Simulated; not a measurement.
# CaSi6, a composed functional: a self-consistent calculation at fixed positions

Program: an electronic-structure code (development build), plane waves with its own PAW datasets. The cell is a known structure type with other elements put in, at an estimated volume. It was generated, and needn't be a real material.

## Input

Lengths are in Å, energies in eV and positions fractional. Keys for the starting density, mixing and convergence are left out.

```yaml
crystal:
  lattice:
    - [4.957682, 0.0, 0.0]
    - [0.0, 4.957682, 0.0]
    - [0.0, 0.0, 4.957682]
  atoms:
    - { symbol: Ca, position: [0.0, 0.0, 0.0] }
    - { symbol: Si, position: [0.5, 0.5, 0.207] }
    - { symbol: Si, position: [0.5, 0.5, 0.793] }
    - { symbol: Si, position: [0.207, 0.5, 0.5] }
    - { symbol: Si, position: [0.793, 0.5, 0.5] }
    - { symbol: Si, position: [0.5, 0.207, 0.5] }
    - { symbol: Si, position: [0.5, 0.793, 0.5] }
kpoints:
  mp_grid: { grid: [2, 2, 2], shift: [0, 0, 0] }
magnetization:
  spin_polarized: false
scf:
  occupations: { method: fermi_dirac }
hamiltonian:
  pseudopotentials: { kind: paw }
  xc: { exchange: pbe, correlation: pbe, exx: { coeff: 0.201 } }
basis:
  ecutwfc: 420
```

## Result

The hybrid ran on the mesh above. Its free energy and density were then corrected to a 4×4×4 mesh, by adding the change that a PBE run showed between the two meshes.

- Free energy: -5621.0777 eV per cell, -803.0111 eV per atom (its zero depends on the PAW datasets)
- Valence electrons: 34
- k-points at the start of the run: 4
- Spin: not polarised

Electrons near each atom are the smooth valence density's integral over a sphere (radii in Å: Ca 1.40, Si 1.40). The spheres may overlap, only waves up to 11 Å⁻¹ are summed, and the values aren't ionic charges.

| Atom | Electrons |
|---|---|
| Ca 1 | 8.25 |
| Si 2 | 4.95 |
| Si 3 | 4.95 |
| Si 4 | 4.95 |
| Si 5 | 4.95 |
| Si 6 | 4.95 |
| Si 7 | 4.95 |

Long-wave Fourier components of the smooth valence density, as its integral over the cell times exp(-iG·r), in electrons:

| h k l | d, Å | Re | Im |
|---|---|---|---|
| 0 0 1 | 4.958 | -1.38 | 0.00 |
| 0 1 0 | 4.958 | -1.38 | 0.00 |
| 1 0 0 | 4.958 | -1.38 | 0.00 |
| 0 1 1 | 3.506 | 7.79 | 0.00 |
| 0 1 -1 | 3.506 | 7.79 | 0.00 |
| 1 0 1 | 3.506 | 7.79 | 0.00 |
| 1 0 -1 | 3.506 | 7.79 | 0.00 |
| 1 1 0 | 3.506 | 7.79 | 0.00 |
| 1 -1 0 | 3.506 | 7.79 | 0.00 |
| 1 1 1 | 2.862 | 6.62 | 0.00 |
| 1 1 -1 | 2.862 | 6.62 | 0.00 |
| 1 -1 1 | 2.862 | 6.62 | 0.00 |
| 1 -1 -1 | 2.862 | 6.62 | 0.00 |
| 0 0 2 | 2.479 | 6.20 | 0.00 |

This state isn't known to be the ground state.
